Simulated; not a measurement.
# Sb4Cu2Pr2, PBE: a self-consistent calculation at fixed positions

Program: an electronic-structure code (development build), plane waves with its own PAW datasets. The cell matches entry 1526710 of the Crystallography Open Database, at 1.030 times its volume per atom.

## Input

Lengths are in Å, energies in eV and positions fractional. Keys for the starting density, mixing and convergence are left out.

```yaml
crystal:
  lattice:
    - [4.34783654, 0.0, 0.0]
    - [0.0, 4.34783654, 0.0]
    - [0.0, 0.0, 10.26370554]
  atoms:
    - { symbol: Sb, position: [0.25, 0.25, 0.6565], spin: 0.0 }
    - { symbol: Sb, position: [0.75, 0.75, 0.3435], spin: 0.0 }
    - { symbol: Cu, position: [0.75, 0.25, 0.0], spin: 1.0 }
    - { symbol: Cu, position: [0.25, 0.75, 0.0], spin: -1.0 }
    - { symbol: Pr, position: [0.25, 0.25, 0.2503], spin: 2.0 }
    - { symbol: Pr, position: [0.75, 0.75, 0.7497], spin: -2.0 }
    - { symbol: Sb, position: [0.75, 0.25, 0.5], spin: 0.0 }
    - { symbol: Sb, position: [0.25, 0.75, 0.5], spin: 0.0 }
kpoints:
  mp_grid: { grid: [4, 4, 2], shift: [0.5, 0.5, 0.5] }
magnetization:
  spin_polarized: true
scf:
  occupations: { method: fermi_dirac }
hamiltonian:
  pseudopotentials: { kind: paw }
  xc: pbe
basis:
  ecutwfc: 420
```

## Result

- Free energy: -53052.0898 eV per cell, -6631.5112 eV per atom (its zero depends on the PAW datasets)
- Energy extrapolated to zero smearing: -53051.8596 eV per cell
- Valence electrons: 124
- k-points at the start of the run: 4
- Spin: collinear
- Total spin moment of the cell: about 0.0 μB

Electrons near each atom are the smooth valence density's integral over a sphere (radii in Å: Sb 1.40, Cu 1.40, Pr 1.40). The spheres may overlap, only waves up to 11 Å⁻¹ are summed, and the values aren't ionic charges. The spin moments are the program's own, from other spheres that don't overlap.

| Atom | Electrons | Spin moment, μB |
|---|---|---|
| Sb 1 | 13.47 | 0.01 |
| Sb 2 | 13.47 | -0.01 |
| Cu 3 | 18.07 | 0.00 |
| Cu 4 | 18.07 | 0.00 |
| Pr 5 | 10.50 | 2.19 |
| Pr 6 | 10.50 | -2.19 |
| Sb 7 | 13.52 | 0.01 |
| Sb 8 | 13.52 | -0.01 |

Long-wave Fourier components of the smooth valence density, as its integral over the cell times exp(-iG·r), in electrons:

| h k l | d, Å | Re | Im |
|---|---|---|---|
| 0 0 1 | 10.264 | -7.07 | 0.00 |
| 0 0 2 | 5.132 | 30.5 | 0.00 |
| 0 1 1 | 4.003 | 2.50 | 0.00 |
| 0 1 -1 | 4.003 | -2.50 | 0.00 |
| 1 0 1 | 4.003 | 2.51 | 0.00 |
| 1 0 -1 | 4.003 | -2.51 | 0.00 |
| 0 0 3 | 3.421 | 30.8 | 0.00 |
| 0 1 2 | 3.317 | -17.4 | 0.00 |
| 0 1 -2 | 3.317 | 17.4 | 0.00 |
| 1 0 2 | 3.317 | -17.4 | 0.00 |
| 1 0 -2 | 3.317 | 17.4 | 0.00 |
| 1 1 0 | 3.074 | 17.8 | 0.00 |
| 1 -1 0 | 3.074 | -17.8 | 0.00 |
| 1 1 1 | 2.945 | 21.1 | 0.00 |

This state isn't known to be the ground state. An open f shell has many self-consistent states, and a run often ends in a higher one.
